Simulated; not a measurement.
# ReF5Rb2, a composed functional: a self-consistent calculation at fixed positions

Program: an electronic-structure code (development build), plane waves with its own PAW datasets. The cell is a crystal's, with a point defect. It was generated, and needn't be a real material.

## Input

Lengths are in Å, energies in eV and positions fractional. Keys for the starting density, mixing and convergence are left out.

```yaml
crystal:
  lattice:
    - [3.111695, 5.301654, 0.088884]
    - [-3.043683, 5.262387, 0.05104]
    - [0.029793, 0.063598, 4.546088]
  atoms:
    - { symbol: Re, position: [0.98633, 0.051342, 0.995731] }
    - { symbol: F, position: [0.339679, 0.840446, 0.167716] }
    - { symbol: F, position: [0.823933, 0.317107, 0.254736] }
    - { symbol: F, position: [0.810932, 0.875111, 0.239924] }
    - { symbol: F, position: [0.172966, 0.115578, 0.784187] }
    - { symbol: F, position: [0.141971, 0.662568, 0.805265] }
    - { symbol: Rb, position: [0.362259, 0.317236, 0.283752] }
    - { symbol: Rb, position: [0.658213, 0.64878, 0.675017] }
kpoints:
  mp_grid: { grid: [4, 4, 4], shift: [0.0, 0.0, 0.5] }
magnetization:
  spin_polarized: false
scf:
  occupations: { method: fermi_dirac }
  lower_state_search: "off"
hamiltonian:
  pseudopotentials: { kind: paw }
  xc: { exchange: { b88: 0.24, rpbe: 0.76 }, correlation: lyp }
total_charge: -1
basis:
  ecutwfc: 420
```

## Result

- Free energy: -21473.0743 eV per cell, -2684.1343 eV per atom (its zero depends on the PAW datasets)
- Energy extrapolated to zero smearing: -21472.9234 eV per cell
- Valence electrons: 69
- k-points at the start of the run: 32
- Spin: not polarised

Electrons near each atom are the smooth valence density's integral over a sphere (radii in Å: Re 1.40, F 0.96, Rb 1.40). The spheres may overlap, only waves up to 11 Å⁻¹ are summed, and the values aren't ionic charges.

| Atom | Electrons |
|---|---|
| Re 1 | 14.77 |
| F 2 | 6.75 |
| F 3 | 6.82 |
| F 4 | 6.72 |
| F 5 | 6.99 |
| F 6 | 6.70 |
| Rb 7 | 7.50 |
| Rb 8 | 7.52 |

Long-wave Fourier components of the smooth valence density, as its integral over the cell times exp(-iG·r), in electrons:

| h k l | d, Å | Re | Im |
|---|---|---|---|
| 1 0 0 | 5.347 | 13.0 | -2.73 |
| 0 1 0 | 5.289 | 11.7 | 1.03 |
| 1 1 0 | 5.280 | 11.6 | -7.98 |
| 0 0 1 | 4.545 | 14.0 | -6.16 |
| 1 0 1 | 3.506 | 19.5 | -0.08 |
| 1 1 1 | 3.492 | 16.6 | -4.64 |
| 0 1 1 | 3.452 | 6.90 | -3.66 |
| 0 1 -1 | 3.442 | 17.6 | 3.50 |
| 1 0 -1 | 3.422 | 3.26 | -10.2 |
| 1 1 -1 | 3.399 | 6.73 | -0.37 |
| 1 -1 0 | 3.077 | 9.66 | 1.81 |
| 2 1 0 | 3.072 | 10.9 | 1.05 |
| 1 2 0 | 3.039 | 0.41 | -7.63 |
| 2 0 0 | 2.673 | -8.02 | 4.67 |

This state isn't known to be the ground state.
